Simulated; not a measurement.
# Ba2Zn2P2F2, r2SCAN: a self-consistent calculation at fixed positions

Program: an electronic-structure code (development build), plane waves with its own PAW datasets. The cell is strained, with displaced atoms. It was generated, and needn't be a real material.

## Input

Lengths are in Å, energies in eV and positions fractional. Keys for the starting density, mixing and convergence are left out.

```yaml
crystal:
  lattice:
    - [4.222102, -0.003878, -0.034708]
    - [-0.003878, 4.274949, -0.036666]
    - [-0.078976, -0.08343, 9.407131]
  atoms:
    - { symbol: Ba, position: [0.296759, 0.281305, 0.304541] }
    - { symbol: Ba, position: [0.706331, 0.740689, 0.651037] }
    - { symbol: Zn, position: [0.262408, 0.750262, 0.018885] }
    - { symbol: Zn, position: [0.768835, 0.238011, 0.989452] }
    - { symbol: P, position: [0.809646, 0.765673, 0.144837] }
    - { symbol: P, position: [0.291904, 0.273206, 0.853173] }
    - { symbol: F, position: [0.232527, 0.732935, 0.511174] }
    - { symbol: F, position: [0.741189, 0.246808, 0.513125] }
kpoints:
  mp_grid: { grid: [4, 4, 2], shift: [0.0, 0.0, 0.0] }
magnetization:
  spin_polarized: false
scf:
  occupations: { method: fermi_dirac }
  lower_state_search: "off"
hamiltonian:
  pseudopotentials: { kind: paw }
  xc: r2scan
basis:
  ecutwfc: 500
```

## Result

- Free energy: -21728.2742 eV per cell, -2716.0343 eV per atom (its zero depends on the PAW datasets)
- Energy extrapolated to zero smearing: -21728.2662 eV per cell
- Valence electrons: 68
- k-points at the start of the run: 20
- Spin: not polarised

Electrons near each atom are the smooth valence density's integral over a sphere (radii in Å: Ba 1.40, Zn 1.40, P 1.39, F 0.96). The spheres may overlap, only waves up to 11 Å⁻¹ are summed, and the values aren't ionic charges.

| Atom | Electrons |
|---|---|
| Ba 1 | 7.34 |
| Ba 2 | 7.42 |
| Zn 3 | 11.35 |
| Zn 4 | 11.30 |
| P 5 | 4.65 |
| P 6 | 4.51 |
| F 7 | 6.74 |
| F 8 | 6.74 |

Long-wave Fourier components of the smooth valence density, as its integral over the cell times exp(-iG·r), in electrons:

| h k l | d, Å | Re | Im |
|---|---|---|---|
| 0 0 1 | 9.405 | 6.64 | -0.58 |
| 0 0 2 | 4.703 | 24.2 | -5.02 |
| 0 1 0 | 4.274 | -1.36 | 0.15 |
| 1 0 0 | 4.222 | -1.99 | -0.04 |
| 0 1 -1 | 3.917 | 4.08 | -1.39 |
| 1 0 -1 | 3.876 | 7.43 | -0.25 |
| 0 1 1 | 3.866 | -0.67 | -1.12 |
| 1 0 1 | 3.828 | -4.39 | -2.29 |
| 0 1 -2 | 3.191 | -12.2 | 2.08 |
| 1 0 -2 | 3.168 | -4.65 | 2.48 |
| 0 1 2 | 3.136 | 13.5 | 0.87 |
| 0 0 3 | 3.135 | 8.48 | 4.24 |
| 1 0 2 | 3.116 | 7.94 | 1.03 |
| 1 -1 0 | 3.007 | -17.4 | 1.72 |

This state isn't known to be the ground state.
